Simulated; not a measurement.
# NiSnF6, r2SCAN: a self-consistent calculation at fixed positions

Program: an electronic-structure code (development build), plane waves with its own PAW datasets. The cell is a slab in vacuum. It was generated, and needn't be a real material.

## Input

Lengths are in Å, energies in eV and positions fractional. Keys for the starting density, mixing and convergence are left out.

```yaml
crystal:
  lattice:
    - [5.248257, 0.0, 0.0]
    - [2.403147, -4.33683, 0.0]
    - [0.0, 0.0, 20.46857951]
  atoms:
    - { symbol: Ni, position: [0.483186, 0.419028, 0.43144449] }
    - { symbol: Sn, position: [0.794305, 0.691793, 0.52791551] }
    - { symbol: F, position: [0.258289, 0.910283, 0.41527064] }
    - { symbol: F, position: [0.052295, 0.945624, 0.54649079] }
    - { symbol: F, position: [0.063192, 0.369983, 0.48726661] }
    - { symbol: F, position: [0.645582, 0.903827, 0.42645131] }
    - { symbol: F, position: [0.586722, 0.485845, 0.52870857] }
    - { symbol: F, position: [0.468757, 0.105566, 0.58472937] }
kpoints:
  mp_grid: { grid: [4, 4, 1], shift: [0.5, 0.5, 0.0] }
magnetization:
  spin_polarized: true
scf:
  occupations: { method: fermi_dirac }
hamiltonian:
  pseudopotentials: { kind: paw }
  xc: r2scan
efield:
  axis: 3
  dipole_correction: true
basis:
  ecutwfc: 500
```

## Result

- Free energy: -16736.0860 eV per cell, -2092.0108 eV per atom (its zero depends on the PAW datasets)
- Energy extrapolated to zero smearing: -16736.0490 eV per cell
- Valence electrons: 74
- k-points at the start of the run: 8
- Spin: collinear
- Total spin moment of the cell: about 2.0 μB

Electrons near each atom are the smooth valence density's integral over a sphere (radii in Å: Ni 1.38, Sn 1.40, F 0.96). The spheres may overlap, only waves up to 11 Å⁻¹ are summed, and the values aren't ionic charges. The spin moments are the program's own, from other spheres that don't overlap.

| Atom | Electrons | Spin moment, μB |
|---|---|---|
| Ni 1 | 16.55 | 1.62 |
| Sn 2 | 12.83 | 0.00 |
| F 3 | 6.61 | 0.16 |
| F 4 | 6.60 | 0.00 |
| F 5 | 6.84 | 0.01 |
| F 6 | 6.65 | 0.06 |
| F 7 | 6.80 | 0.03 |
| F 8 | 6.59 | 0.00 |

Long-wave Fourier components of the smooth valence density, as the integral over the cell of the density times exp(-iG·r), in electrons:

| h k l | d, Å | Re | Im |
|---|---|---|---|
| 0 0 1 | 20.469 | -68.4 | -5.40 |
| 0 0 2 | 10.234 | 53.3 | 8.99 |
| 0 0 3 | 6.823 | -32.4 | -9.53 |
| 0 0 4 | 5.117 | 10.8 | 6.66 |
| 1 0 0 | 4.591 | -16.4 | 4.32 |
| 1 0 1 | 4.479 | 10.9 | 0.89 |
| 1 0 -1 | 4.479 | 16.8 | -10.6 |
| 1 1 0 | 4.388 | 0.19 | 1.88 |
| 0 1 0 | 4.337 | -5.47 | 2.20 |
| 1 1 1 | 4.291 | 0.70 | -6.61 |
| 1 1 -1 | 4.291 | -0.48 | 3.96 |
| 0 1 1 | 4.243 | 6.21 | 1.05 |
| 0 1 -1 | 4.243 | 6.52 | -5.59 |
| 1 0 2 | 4.189 | -1.64 | -4.35 |

This state isn't known to be the ground state.
